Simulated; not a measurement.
# KClO3, LDA: a self-consistent calculation at fixed positions

Program: an electronic-structure code (development build), plane waves with its own PAW datasets. The cell is a known structure type with other elements put in, at an estimated volume, with no exact symmetry. It was generated, and needn't be a real material.

## Input

Lengths are in Å, energies in eV and positions fractional. Keys for the starting density, mixing and convergence are left out.

```yaml
crystal:
  lattice:
    - [4.43684821, 0.04572685, 0.08296311]
    - [0.35511659, 4.28778025, 0.09341544]
    - [0.39506012, 0.37002009, 4.42395743]
  atoms:
    - { symbol: K, position: [0.011983, 0.000951, 0.986884] }
    - { symbol: Cl, position: [0.4924, 0.497584, 0.513105] }
    - { symbol: O, position: [0.589132, 0.578058, 0.129148] }
    - { symbol: O, position: [0.1179, 0.59276, 0.597028] }
    - { symbol: O, position: [0.59411, 0.114176, 0.540086] }
kpoints:
  mp_grid: { grid: [4, 4, 4], shift: [0.5, 0.5, 0.0] }
magnetization:
  spin_polarized: false
scf:
  occupations: { method: fermi_dirac, width: 0.0619 }
  lower_state_search: "off"
hamiltonian:
  pseudopotentials: { kind: paw }
  xc: lda
basis:
  ecutwfc: 420
```

## Result

- Free energy: -4200.6278 eV per cell, -840.1256 eV per atom (its zero depends on the PAW datasets)
- Energy extrapolated to zero smearing: -4200.6278 eV per cell
- Valence electrons: 34
- k-points at the start of the run: 32
- Spin: not polarised

Electrons near each atom are the smooth valence density's integral over a sphere (radii in Å: K 1.40, Cl 1.28, O 0.95). The spheres may overlap, only waves up to 11 Å⁻¹ are summed, and the values aren't ionic charges.

| Atom | Electrons |
|---|---|
| K 1 | 7.83 |
| Cl 2 | 7.02 |
| O 3 | 5.51 |
| O 4 | 5.54 |
| O 5 | 5.56 |

Long-wave Fourier components of the smooth valence density, as the integral over the cell of the density times exp(-iG·r), in electrons:

| h k l | d, Å | Re | Im |
|---|---|---|---|
| 0 0 1 | 4.407 | -3.78 | 1.42 |
| 1 0 0 | 4.397 | -3.01 | 1.49 |
| 0 1 0 | 4.262 | -3.04 | 1.81 |
| 1 0 1 | 3.279 | 10.1 | 5.49 |
| 0 1 1 | 3.234 | 6.68 | 4.13 |
| 1 1 0 | 3.194 | 8.69 | 4.59 |
| 1 0 -1 | 2.970 | 3.42 | -2.34 |
| 1 -1 0 | 2.942 | 3.57 | -0.39 |
| 0 1 -1 | 2.918 | 4.19 | 0.56 |
| 1 1 1 | 2.791 | -0.67 | -11.8 |
| 1 -1 -1 | 2.452 | 11.4 | 4.68 |
| 1 -1 1 | 2.442 | 10.5 | -5.69 |
| 1 1 -1 | 2.421 | 9.94 | -7.42 |
| 0 0 2 | 2.204 | 8.93 | -7.90 |

This state isn't known to be the ground state.
